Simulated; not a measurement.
# Ru2Sb4, PBE: a self-consistent calculation at fixed positions

Program: an electronic-structure code (development build), plane waves with its own PAW datasets. The cell is a known structure type with other elements put in, then strained and with its atoms displaced. It was generated, and needn't be a real material.

## Input

Lengths are in Å, energies in eV and positions fractional. Keys for the starting density, mixing and convergence are left out.

```yaml
crystal:
  lattice:
    - [5.821787, 0.009308, -0.092048]
    - [0.010717, 6.466487, 0.091925]
    - [-0.051645, 0.044795, 3.156788]
  atoms:
    - { symbol: Ru, position: [0.997104, 0.986993, 0.021724] }
    - { symbol: Ru, position: [0.489965, 0.484959, 0.512106] }
    - { symbol: Sb, position: [0.164087, 0.373053, 0.03687] }
    - { symbol: Sb, position: [0.837724, 0.592837, 0.984105] }
    - { symbol: Sb, position: [0.659217, 0.140404, 0.402053] }
    - { symbol: Sb, position: [0.363497, 0.873587, 0.537028] }
kpoints:
  mp_grid: { grid: [3, 3, 6], shift: [0.0, 0.5, 0.5] }
magnetization:
  spin_polarized: false
scf:
  occupations: { method: methfessel_paxton, width: 0.0933 }
  lower_state_search: "off"
hamiltonian:
  pseudopotentials: { kind: paw }
  xc: pbe
basis:
  ecutwfc: 420
```

## Result

- Free energy: -37693.4166 eV per cell, -6282.2361 eV per atom (its zero depends on the PAW datasets)
- Energy extrapolated to zero smearing: -37693.4162 eV per cell
- Valence electrons: 92
- k-points at the start of the run: 27
- Spin: not polarised

Electrons near each atom are the smooth valence density's integral over a sphere (radii in Å: Ru 1.40, Sb 1.40). The spheres may overlap, only waves up to 11 Å⁻¹ are summed, and the values aren't ionic charges.

| Atom | Electrons |
|---|---|
| Ru 1 | 15.19 |
| Ru 2 | 15.52 |
| Sb 3 | 13.55 |
| Sb 4 | 13.47 |
| Sb 5 | 13.48 |
| Sb 6 | 13.37 |

Long-wave Fourier components of the smooth valence density, as its integral over the cell times exp(-iG·r), in electrons:

| h k l | d, Å | Re | Im |
|---|---|---|---|
| 0 1 0 | 6.465 | -2.52 | -3.08 |
| 1 0 0 | 5.819 | -1.94 | 0.37 |
| 1 1 0 | 4.334 | 7.89 | 0.55 |
| 1 -1 0 | 4.317 | 5.71 | -0.92 |
| 0 2 0 | 3.232 | 21.7 | 4.53 |
| 0 0 1 | 3.155 | 1.53 | -5.03 |
| 2 0 0 | 2.910 | 5.89 | 2.31 |
| 0 1 1 | 2.867 | -11.7 | -3.25 |
| 1 2 0 | 2.830 | 29.8 | 0.29 |
| 1 -2 0 | 2.821 | -24.4 | 2.39 |
| 1 0 -1 | 2.812 | 32.6 | 2.41 |
| 0 1 -1 | 2.804 | 2.01 | 2.82 |
| 1 0 1 | 2.737 | 38.1 | 0.11 |
| 2 1 0 | 2.657 | -17.4 | 1.45 |

This state isn't known to be the ground state.
